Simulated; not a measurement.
# Sr2Au4, PBEsol with spin-orbit coupling: a self-consistent calculation at fixed positions

Program: an electronic-structure code (development build), plane waves with its own PAW datasets. The cell is strained, with displaced atoms. It was generated, and needn't be a real material.

## Input

Lengths are in Å, energies in eV and positions fractional. Keys for the starting density, mixing and convergence are left out.

```yaml
crystal:
  lattice:
    - [-2.419429, 3.820708, 4.212214]
    - [4.832194, -0.000716, -0.003153]
    - [2.418288, 3.853227, -4.242441]
  atoms:
    - { symbol: Sr, position: [0.808446, 0.546061, 0.708858] }
    - { symbol: Sr, position: [0.197001, 0.466126, 0.299027] }
    - { symbol: Au, position: [0.228264, 0.173158, 0.893838] }
    - { symbol: Au, position: [0.602837, 0.169785, 0.273032] }
    - { symbol: Au, position: [0.789082, 0.822456, 0.115604] }
    - { symbol: Au, position: [0.404765, 0.832348, 0.711188] }
kpoints:
  mp_grid: { grid: [3, 4, 3], shift: [0.5, 0.0, 0.0] }
magnetization:
  noncollinear: true
  spin_orbit: true
scf:
  occupations: { method: cold, width: 0.1205 }
hamiltonian:
  pseudopotentials: { kind: paw_fr }
  xc: pbesol
basis:
  ecutwfc: 420
```

## Result

- Free energy: -59164.7479 eV per cell, -9860.7913 eV per atom (its zero depends on the PAW datasets)
- Energy extrapolated to zero smearing: -59164.7470 eV per cell
- Valence electrons: 96
- k-points at the start of the run: 19
- Spin: spinor wavefunctions, with every site's spin moment under 0.01 μB

Electrons near each atom are the smooth valence density's integral over a sphere (radii in Å: Sr 1.40, Au 1.40). The spheres may overlap, only waves up to 11 Å⁻¹ are summed, and the values aren't ionic charges.

| Atom | Electrons |
|---|---|
| Sr 1 | 7.98 |
| Sr 2 | 7.99 |
| Au 3 | 17.78 |
| Au 4 | 17.79 |
| Au 5 | 17.78 |
| Au 6 | 17.77 |

Long-wave Fourier components of the smooth valence density, as the integral over the cell of the density times exp(-iG·r), in electrons:

| h k l | d, Å | Re | Im |
|---|---|---|---|
| 0 0 1 | 5.704 | 14.7 | -0.96 |
| 1 0 0 | 5.659 | -15.3 | 0.21 |
| 1 0 -1 | 4.226 | -16.2 | 1.34 |
| 1 -1 -1 | 4.197 | 22.1 | -2.35 |
| 0 1 0 | 4.192 | 15.4 | 0.57 |
| 1 -1 0 | 4.090 | 0.33 | -1.48 |
| 0 1 1 | 4.088 | -0.48 | -1.63 |
| 1 0 1 | 3.837 | 30.4 | -0.81 |
| 1 -1 -2 | 2.946 | 18.6 | -1.40 |
| 0 1 -1 | 2.943 | 16.8 | -1.28 |
| 2 -1 -1 | 2.934 | -22.2 | 1.35 |
| 1 1 0 | 2.930 | -20.5 | 0.93 |
| 0 0 2 | 2.852 | -24.0 | -1.91 |
| 0 1 2 | 2.837 | 26.7 | -1.93 |

This state isn't known to be the ground state.
